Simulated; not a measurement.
# CH2, a composed functional: a self-consistent calculation at fixed positions

Program: an electronic-structure code (development build), plane waves with its own PAW datasets. The cell is a known structure type with other elements put in, then strained and with its atoms displaced. It was generated, and needn't be a real material.

## Input

Lengths are in Å, energies in eV and positions fractional. Keys for the starting density, mixing and convergence are left out.

```yaml
crystal:
  lattice:
    - [-0.003433, 2.040221, 2.065749]
    - [2.037719, -0.006804, 2.069119]
    - [2.029067, 2.03494, 0.001848]
  atoms:
    - { symbol: C, position: [0.993169, 0.969752, 0.998226] }
    - { symbol: H, position: [0.248948, 0.256949, 0.202505] }
    - { symbol: H, position: [0.760163, 0.726872, 0.733687] }
kpoints:
  mp_grid: { grid: [5, 5, 5], shift: [0, 0, 0] }
magnetization:
  spin_polarized: false
scf:
  occupations: { method: cold, width: 0.0197 }
hamiltonian:
  pseudopotentials: { kind: paw }
  xc:
    exchange: pbe
    correlation: pbe
    exx: { coeff: 0.263, omega: 0.232 }
basis:
  ecutwfc: 420
```

## Result

The hybrid ran on the mesh above. Its free energy and density were then corrected to a 7×7×7 mesh, by adding the change that a PBE run showed between the two meshes.

- Free energy: -276.0194 eV per cell, -92.0065 eV per atom (its zero depends on the PAW datasets)
- Valence electrons: 6
- k-points at the start of the run: 63
- Spin: not polarised

Electrons near each atom are the smooth valence density's integral over a sphere (radii in Å: C 1.06, H 0.66). The spheres may overlap, only waves up to 11 Å⁻¹ are summed, and the values aren't ionic charges.

| Atom | Electrons |
|---|---|
| C 1 | 3.24 |
| H 2 | 0.52 |
| H 3 | 0.52 |

Long-wave Fourier components of the smooth valence density, as the integral over the cell of the density times exp(-iG·r), in electrons:

| h k l | d, Å | Re | Im |
|---|---|---|---|
| 0 1 0 | 2.371 | 1.42 | 0.28 |
| 1 0 0 | 2.366 | 1.54 | 0.06 |
| 1 1 1 | 2.361 | 1.43 | 0.35 |
| 0 0 1 | 2.358 | 1.59 | 0.04 |
| 1 1 0 | 2.067 | 0.41 | 0.27 |
| 1 0 1 | 2.041 | 0.44 | -0.07 |
| 0 1 1 | 2.035 | 0.41 | 0.05 |
| 0 1 -1 | 1.453 | 0.65 | -0.01 |
| 1 2 1 | 1.452 | 0.61 | 0.21 |
| 2 1 1 | 1.452 | 0.64 | 0.15 |
| 1 0 -1 | 1.448 | 0.65 | -0.08 |
| 1 -1 0 | 1.445 | 0.64 | -0.06 |
| 1 1 2 | 1.437 | 0.59 | 0.22 |
| 1 2 0 | 1.245 | 0.15 | 0.05 |

This state isn't known to be the ground state.
